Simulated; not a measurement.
# K2TiCl6Na, r2SCAN +U: a self-consistent calculation at fixed positions

Program: an electronic-structure code (development build), plane waves with its own PAW datasets. The cell is a known structure type with other elements put in, then strained and with its atoms displaced. It was generated, and needn't be a real material.

## Input

Lengths are in Å, energies in eV and positions fractional. Keys for the starting density, mixing and convergence are left out.

```yaml
crystal:
  lattice:
    - [0.184367, 4.782447, 5.120508]
    - [5.113043, 0.010611, 5.294265]
    - [5.146429, 4.98959, -0.022776]
  atoms:
    - { symbol: K, position: [0.75892, 0.720602, 0.780858] }
    - { symbol: K, position: [0.248948, 0.247059, 0.251722] }
    - { symbol: Ti, position: [0.516019, 0.515762, 0.512812] }
    - { symbol: Cl, position: [0.270541, 0.778614, 0.740277] }
    - { symbol: Cl, position: [0.730307, 0.26901, 0.73757] }
    - { symbol: Cl, position: [0.756185, 0.240255, 0.241369] }
    - { symbol: Cl, position: [0.301481, 0.730382, 0.236377] }
    - { symbol: Cl, position: [0.724076, 0.735716, 0.287664] }
    - { symbol: Cl, position: [0.272398, 0.231009, 0.752517] }
    - { symbol: Na, position: [0.994627, 0.986815, 0.009355] }
kpoints:
  mp_grid: { grid: [3, 3, 3], shift: [0.0, 0.5, 0.0] }
magnetization:
  spin_polarized: false
scf:
  occupations: { method: fermi_dirac }
  lower_state_search: "off"
hamiltonian:
  pseudopotentials: { kind: paw }
  xc: r2scan
  hubbard:
    projectors: all-electron-ortho-atomic
    sites: [{ species: Ti, l: d, u: 2.51, j: 0.68 }]
basis:
  ecutwfc: 500
```

## Result

- Free energy: -13596.8235 eV per cell, -1359.6824 eV per atom (its zero depends on the PAW datasets)
- Energy extrapolated to zero smearing: -13596.7457 eV per cell
- Valence electrons: 81
- k-points at the start of the run: 14
- Spin: not polarised

Electrons near each atom are the smooth valence density's integral over a sphere (radii in Å: K 1.40, Ti 1.40, Cl 1.28, Na 1.40). The spheres may overlap, only waves up to 11 Å⁻¹ are summed, and the values aren't ionic charges.

| Atom | Electrons |
|---|---|
| K 1 | 7.78 |
| K 2 | 7.78 |
| Ti 3 | 10.95 |
| Cl 4 | 6.28 |
| Cl 5 | 6.35 |
| Cl 6 | 6.25 |
| Cl 7 | 6.28 |
| Cl 8 | 6.33 |
| Cl 9 | 6.23 |
| Na 10 | 8.51 |

Eigenvalues of the Hubbard occupation matrices (for one spin):

- Ti 3 3d: 0.12 0.13 0.19 0.28 0.52

Long-wave Fourier components of the smooth valence density, as its integral over the cell times exp(-iG·r), in electrons:

| h k l | d, Å | Re | Im |
|---|---|---|---|
| 0 0 1 | 5.926 | -1.98 | 0.32 |
| 1 1 1 | 5.885 | -1.78 | 2.86 |
| 0 1 0 | 5.859 | -3.03 | 1.37 |
| 1 0 0 | 5.601 | -6.32 | 1.43 |
| 1 1 0 | 5.214 | 14.3 | -6.13 |
| 0 1 1 | 5.032 | 14.2 | -0.82 |
| 1 0 1 | 4.874 | 14.8 | -1.56 |
| 1 2 1 | 3.678 | 17.7 | -0.95 |
| 0 1 -1 | 3.634 | 17.8 | 0.84 |
| 1 1 2 | 3.582 | 17.2 | -5.92 |
| 1 0 -1 | 3.566 | 17.8 | -0.08 |
| 2 1 1 | 3.492 | 17.5 | -3.40 |
| 1 -1 0 | 3.425 | 17.9 | -1.54 |
| 1 2 0 | 3.163 | 3.81 | 3.67 |

This state isn't known to be the ground state.
